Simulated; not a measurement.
# Ba2Cd2Sb2F2, r2SCAN with spin-orbit coupling: a self-consistent calculation at fixed positions

Program: an electronic-structure code (development build), plane waves with its own PAW datasets. The cell is strained, with displaced atoms. It was generated, and needn't be a real material.

## Input

Lengths are in Å, energies in eV and positions fractional. Keys for the starting density, mixing and convergence are left out.

```yaml
crystal:
  lattice:
    - [4.549106, -0.007375, -0.014277]
    - [-0.007375, 4.563891, 0.022145]
    - [-0.030367, 0.047102, 9.652992]
  atoms:
    - { symbol: Ba, position: [0.253767, 0.246674, 0.362513] }
    - { symbol: Ba, position: [0.753929, 0.747042, 0.646261] }
    - { symbol: Cd, position: [0.255372, 0.742433, 0.994522] }
    - { symbol: Cd, position: [0.756603, 0.249887, 0.991992] }
    - { symbol: Sb, position: [0.256639, 0.25031, 0.820641] }
    - { symbol: Sb, position: [0.73901, 0.755109, 0.186029] }
    - { symbol: F, position: [0.227906, 0.735907, 0.493697] }
    - { symbol: F, position: [0.733991, 0.251473, 0.496946] }
kpoints:
  mp_grid: { grid: [4, 4, 2], shift: [0.5, 0.0, 0.0] }
magnetization:
  noncollinear: true
  spin_orbit: true
scf:
  occupations: { method: fermi_dirac }
hamiltonian:
  pseudopotentials: { kind: paw_fr }
  xc: r2scan
basis:
  ecutwfc: 500
```

## Result

- Free energy: -43028.5983 eV per cell, -5378.5748 eV per atom (its zero depends on the PAW datasets)
- Energy extrapolated to zero smearing: -43028.5973 eV per cell
- Valence electrons: 104
- k-points at the start of the run: 16
- Spin: spinor wavefunctions, with every site's spin moment under 0.01 μB

Electrons near each atom are the smooth valence density's integral over a sphere (radii in Å: Ba 1.40, Cd 1.40, Sb 1.40, F 0.96). The spheres may overlap, only waves up to 11 Å⁻¹ are summed, and the values aren't ionic charges.

| Atom | Electrons |
|---|---|
| Ba 1 | 7.36 |
| Ba 2 | 7.34 |
| Cd 3 | 18.77 |
| Cd 4 | 18.77 |
| Sb 5 | 13.30 |
| Sb 6 | 13.22 |
| F 7 | 6.74 |
| F 8 | 6.74 |

Long-wave Fourier components of the smooth valence density, as its integral over the cell times exp(-iG·r), in electrons:

| h k l | d, Å | Re | Im |
|---|---|---|---|
| 0 0 1 | 9.652 | 25.0 | 1.23 |
| 0 0 2 | 4.826 | 27.9 | 4.42 |
| 0 1 0 | 4.564 | -1.04 | -0.07 |
| 1 0 0 | 4.549 | -0.91 | -0.01 |
| 0 1 1 | 4.141 | 12.4 | -0.67 |
| 1 0 -1 | 4.125 | -12.3 | -0.70 |
| 0 1 -1 | 4.110 | -12.4 | 0.37 |
| 1 0 1 | 4.105 | 11.0 | 0.26 |
| 0 1 2 | 3.332 | 21.2 | -1.20 |
| 1 0 -2 | 3.321 | -21.1 | -1.07 |
| 1 0 2 | 3.300 | 23.0 | -0.96 |
| 0 1 -2 | 3.300 | -23.9 | -0.86 |
| 1 -1 0 | 3.227 | -13.0 | 1.06 |
| 0 0 3 | 3.217 | 5.37 | 3.10 |

This state isn't known to be the ground state.
